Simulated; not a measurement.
# Cu6S4K2, PBE: a self-consistent calculation at fixed positions

Program: an electronic-structure code (development build), plane waves with its own PAW datasets. The cell is a slab in vacuum. It was generated, and needn't be a real material.

## Input

Lengths are in Å, energies in eV and positions fractional. Keys for the starting density, mixing and convergence are left out.

```yaml
crystal:
  lattice:
    - [7.555384, 0.0, 0.0]
    - [-3.649293, 7.978773, 0.0]
    - [0.0, 0.0, 19.89345098]
  atoms:
    - { symbol: Cu, position: [0.677021, 0.562692, 0.4542142] }
    - { symbol: Cu, position: [0.123946, 0.273922, 0.5781414] }
    - { symbol: S, position: [0.691565, 0.303294, 0.42917754] }
    - { symbol: S, position: [0.289233, 0.678232, 0.4218586] }
    - { symbol: Cu, position: [0.813729, 0.460543, 0.56588318] }
    - { symbol: Cu, position: [0.996308, 0.379581, 0.46981385] }
    - { symbol: K, position: [0.111467, 0.863057, 0.53193774] }
    - { symbol: K, position: [0.692736, 0.978809, 0.50099857] }
    - { symbol: Cu, position: [0.468584, 0.28063, 0.5077266] }
    - { symbol: Cu, position: [0.352547, 0.556167, 0.52725493] }
    - { symbol: S, position: [0.665362, 0.64936, 0.56647992] }
    - { symbol: S, position: [0.136376, 0.193841, 0.46295103] }
kpoints:
  mp_grid: { grid: [3, 3, 1], shift: [0.5, 0.0, 0.0] }
magnetization:
  spin_polarized: false
scf:
  occupations: { method: fermi_dirac }
hamiltonian:
  pseudopotentials: { kind: paw }
  xc: pbe
basis:
  ecutwfc: 420
```

## Result

- Free energy: -46433.3774 eV per cell, -3869.4481 eV per atom (its zero depends on the PAW datasets)
- Energy extrapolated to zero smearing: -46433.2478 eV per cell
- Valence electrons: 156
- k-points at the start of the run: 5
- Spin: not polarised

Electrons near each atom are the smooth valence density's integral over a sphere (radii in Å: Cu 1.40, S 1.32, K 1.40). The spheres may overlap, only waves up to 11 Å⁻¹ are summed, and the values aren't ionic charges.

| Atom | Electrons |
|---|---|
| Cu 1 | 18.31 |
| Cu 2 | 18.18 |
| S 3 | 5.29 |
| S 4 | 5.04 |
| Cu 5 | 18.21 |
| Cu 6 | 18.51 |
| K 7 | 7.83 |
| K 8 | 7.84 |
| Cu 9 | 18.42 |
| Cu 10 | 18.35 |
| S 11 | 5.29 |
| S 12 | 5.24 |

Long-wave Fourier components of the smooth valence density, as the integral over the cell of the density times exp(-iG·r), in electrons:

| h k l | d, Å | Re | Im |
|---|---|---|---|
| 0 0 1 | 19.893 | -147 | 9.02 |
| 0 0 2 | 9.947 | 122 | -15.8 |
| 0 1 0 | 7.979 | -63.4 | -33.2 |
| 0 1 1 | 7.405 | 65.0 | 28.1 |
| 0 1 -1 | 7.405 | 53.8 | 34.2 |
| 1 0 0 | 6.871 | 2.12 | 5.07 |
| 1 -1 0 | 6.786 | 12.2 | 2.20 |
| 0 0 3 | 6.631 | -88.5 | 18.7 |
| 1 0 1 | 6.494 | 3.65 | 1.05 |
| 1 0 -1 | 6.494 | -4.84 | -10.3 |
| 1 -1 1 | 6.423 | -13.7 | 3.33 |
| 1 -1 -1 | 6.423 | -9.60 | -6.88 |
| 0 1 2 | 6.224 | -57.7 | -20.4 |
| 0 1 -2 | 6.224 | -39.2 | -30.5 |

This state isn't known to be the ground state.
